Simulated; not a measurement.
# Sr2NbClO2, r2SCAN: a self-consistent calculation at fixed positions

Program: an electronic-structure code (development build), plane waves with its own PAW datasets. The cell is a known structure type with other elements put in, at an estimated volume. It was generated, and needn't be a real material.

## Input

Lengths are in Å, energies in eV and positions fractional. Keys for the starting density, mixing and convergence are left out.

```yaml
crystal:
  lattice:
    - [2.020789, 3.500106, 0.0]
    - [-2.020789, 3.500106, 0.0]
    - [-2.020789, 1.166699, 9.54633]
  atoms:
    - { symbol: Sr, position: [0.7467, 0.5066, 0.2401] }
    - { symbol: Sr, position: [0.2533, 0.4934, 0.7599] }
    - { symbol: Nb, position: [0.5, 0.0, 0.5] }
    - { symbol: Cl, position: [0.0, 0.0, 0.0] }
    - { symbol: O, position: [0.436, 0.128, 0.308] }
    - { symbol: O, position: [0.564, 0.872, 0.692] }
kpoints:
  mp_grid: { grid: [5, 5, 2], shift: [0.0, 0.5, 0.5] }
magnetization:
  spin_polarized: false
scf:
  occupations: { method: fermi_dirac, width: 0.0342 }
  lower_state_search: "off"
hamiltonian:
  pseudopotentials: { kind: paw }
  xc: r2scan
basis:
  ecutwfc: 500
```

## Result

- Free energy: -13902.9027 eV per cell, -2317.1504 eV per atom (its zero depends on the PAW datasets)
- Energy extrapolated to zero smearing: -13902.8969 eV per cell
- Valence electrons: 52
- k-points at the start of the run: 15
- Spin: not polarised

Electrons near each atom are the smooth valence density's integral over a sphere (radii in Å: Sr 1.40, Nb 1.40, Cl 1.28, O 0.95). The spheres may overlap, only waves up to 11 Å⁻¹ are summed, and the values aren't ionic charges.

| Atom | Electrons |
|---|---|
| Sr 1 | 8.10 |
| Sr 2 | 8.10 |
| Nb 3 | 11.85 |
| Cl 4 | 6.23 |
| O 5 | 5.84 |
| O 6 | 5.84 |

Long-wave Fourier components of the smooth valence density, as its integral over the cell times exp(-iG·r), in electrons:

| h k l | d, Å | Re | Im |
|---|---|---|---|
| 0 0 1 | 9.546 | -8.67 | 0.00 |
| 0 0 2 | 4.773 | -6.56 | 0.00 |
| 1 0 0 | 3.474 | -12.7 | 0.00 |
| 0 1 1 | 3.474 | -12.7 | 0.00 |
| 1 1 0 | 3.474 | -12.7 | 0.00 |
| 1 0 -1 | 3.400 | 7.72 | 0.00 |
| 1 1 1 | 3.400 | 7.72 | 0.00 |
| 0 1 0 | 3.400 | 7.70 | 0.00 |
| 0 0 3 | 3.182 | 2.96 | 0.00 |
| 1 0 1 | 3.144 | 20.1 | 0.00 |
| 0 1 2 | 3.144 | 20.1 | 0.00 |
| 1 1 -1 | 3.144 | 20.1 | 0.00 |
| 0 1 -1 | 2.987 | -0.03 | 0.00 |
| 1 0 -2 | 2.987 | -0.04 | 0.00 |

This state isn't known to be the ground state.
